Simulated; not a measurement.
# Br6GeRb2, r2SCAN with spin-orbit coupling: a self-consistent calculation at fixed positions

Program: an electronic-structure code (development build), plane waves with its own PAW datasets. The cell is a known structure type with other elements put in, then strained and with its atoms displaced. It was generated, and needn't be a real material.

## Input

Lengths are in Å, energies in eV and positions fractional. Keys for the starting density, mixing and convergence are left out.

```yaml
crystal:
  lattice:
    - [0.097558, 4.94531, 5.011678]
    - [5.166686, 0.039872, 5.069364]
    - [5.365928, 5.202239, -0.159371]
  atoms:
    - { symbol: Br, position: [0.743368, 0.240978, 0.26585] }
    - { symbol: Br, position: [0.255018, 0.73965, 0.206959] }
    - { symbol: Br, position: [0.232995, 0.745604, 0.760595] }
    - { symbol: Br, position: [0.765024, 0.212466, 0.759674] }
    - { symbol: Br, position: [0.251742, 0.256907, 0.729553] }
    - { symbol: Br, position: [0.788362, 0.696592, 0.265775] }
    - { symbol: Ge, position: [0.482608, 0.487544, 0.482386] }
    - { symbol: Rb, position: [0.220742, 0.267401, 0.274592] }
    - { symbol: Rb, position: [0.743805, 0.751332, 0.745351] }
kpoints:
  mp_grid: { grid: [3, 3, 3], shift: [0.5, 0.5, 0.5] }
magnetization:
  noncollinear: true
  spin_orbit: true
scf:
  occupations: { method: gaussian, width: 0.0195 }
hamiltonian:
  pseudopotentials: { kind: paw_fr }
  xc: r2scan
basis:
  ecutwfc: 500
```

## Result

- Free energy: -27594.7078 eV per cell, -3066.0786 eV per atom (its zero depends on the PAW datasets)
- Energy extrapolated to zero smearing: -27594.7078 eV per cell
- Valence electrons: 74
- k-points at the start of the run: 14
- Spin: spinor wavefunctions, with every site's spin moment under 0.01 μB

Electrons near each atom are the smooth valence density's integral over a sphere (radii in Å: Br 1.40, Ge 1.40, Rb 1.40). The spheres may overlap, only waves up to 11 Å⁻¹ are summed, and the values aren't ionic charges.

| Atom | Electrons |
|---|---|
| Br 1 | 6.13 |
| Br 2 | 6.08 |
| Br 3 | 6.03 |
| Br 4 | 6.05 |
| Br 5 | 6.11 |
| Br 6 | 6.08 |
| Ge 7 | 12.72 |
| Rb 8 | 7.48 |
| Rb 9 | 7.46 |

Long-wave Fourier components of the smooth valence density, as its integral over the cell times exp(-iG·r), in electrons:

| h k l | d, Å | Re | Im |
|---|---|---|---|
| 0 0 1 | 6.160 | -13.3 | -1.01 |
| 1 1 1 | 5.909 | -9.51 | -3.15 |
| 0 1 0 | 5.852 | -13.9 | -1.09 |
| 1 0 0 | 5.759 | -9.19 | -1.24 |
| 0 1 1 | 5.210 | 8.56 | 8.58 |
| 1 1 0 | 5.116 | 8.81 | 3.44 |
| 1 0 1 | 5.044 | 8.50 | 0.32 |
| 1 1 2 | 3.732 | 12.4 | 1.97 |
| 1 0 -1 | 3.683 | 12.6 | 0.37 |
| 0 1 -1 | 3.670 | 13.5 | -0.66 |
| 1 2 1 | 3.618 | 11.9 | 3.73 |
| 1 -1 0 | 3.525 | 12.1 | 1.48 |
| 2 1 1 | 3.519 | 12.0 | 5.62 |
| 0 1 2 | 3.208 | -6.00 | -2.86 |

This state isn't known to be the ground state.
